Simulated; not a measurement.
# O4Os2, r2SCAN0: a self-consistent calculation at fixed positions

Program: an electronic-structure code (development build), plane waves with its own PAW datasets. The cell is strained, with displaced atoms. It was generated, and needn't be a real material.

## Input

Lengths are in Å, energies in eV and positions fractional. Keys for the starting density, mixing and convergence are left out.

```yaml
crystal:
  lattice:
    - [4.523739, -0.003344, -0.008385]
    - [-0.003344, 4.598531, 0.002725]
    - [-0.00593, 0.001927, 3.2174]
  atoms:
    - { symbol: O, position: [0.322667, 0.321939, 0.980565] }
    - { symbol: O, position: [0.187445, 0.790785, 0.505732] }
    - { symbol: O, position: [0.693293, 0.669865, 0.010052] }
    - { symbol: O, position: [0.824323, 0.204607, 0.507618] }
    - { symbol: Os, position: [0.989698, 0.996935, 0.009384] }
    - { symbol: Os, position: [0.510937, 0.500363, 0.495431] }
kpoints:
  mp_grid: { grid: [2, 2, 3], shift: [0, 0, 0] }
magnetization:
  spin_polarized: false
scf:
  occupations: { method: fermi_dirac }
hamiltonian:
  pseudopotentials: { kind: paw }
  xc: r2scan0
basis:
  ecutwfc: 500
```

## Result

The hybrid ran on the mesh above. Its free energy and density were then corrected to a 4×4×6 mesh, by adding the change that an r2SCAN run showed between the two meshes.

- Free energy: -25054.2623 eV per cell, -4175.7104 eV per atom (its zero depends on the PAW datasets)
- Valence electrons: 56
- k-points at the start of the run: 8
- Spin: not polarised

Electrons near each atom are the smooth valence density's integral over a sphere (radii in Å: O 0.95, Os 1.40). The spheres may overlap, only waves up to 11 Å⁻¹ are summed, and the values aren't ionic charges.

| Atom | Electrons |
|---|---|
| O 1 | 5.78 |
| O 2 | 5.76 |
| O 3 | 5.83 |
| O 4 | 5.80 |
| Os 5 | 15.02 |
| Os 6 | 15.42 |

Long-wave Fourier components of the smooth valence density, as the integral over the cell of the density times exp(-iG·r), in electrons:

| h k l | d, Å | Re | Im |
|---|---|---|---|
| 0 1 0 | 4.598 | -1.99 | 0.17 |
| 1 0 0 | 4.524 | 0.27 | 1.61 |
| 1 -1 0 | 3.227 | 21.1 | -0.55 |
| 1 1 0 | 3.223 | 22.2 | 0.11 |
| 0 0 1 | 3.217 | -0.01 | -0.17 |
| 0 1 1 | 2.638 | 10.3 | -0.23 |
| 0 1 -1 | 2.635 | 8.93 | 0.24 |
| 1 0 -1 | 2.627 | 8.20 | 0.49 |
| 1 0 1 | 2.617 | 9.50 | 0.06 |
| 0 2 0 | 2.299 | 2.79 | -0.17 |
| 1 -1 -1 | 2.283 | 12.3 | 0.50 |
| 1 1 -1 | 2.279 | -10.8 | 1.66 |
| 1 1 1 | 2.275 | -11.6 | 0.86 |
| 1 -1 1 | 2.275 | 12.1 | -0.65 |

This state isn't known to be the ground state.
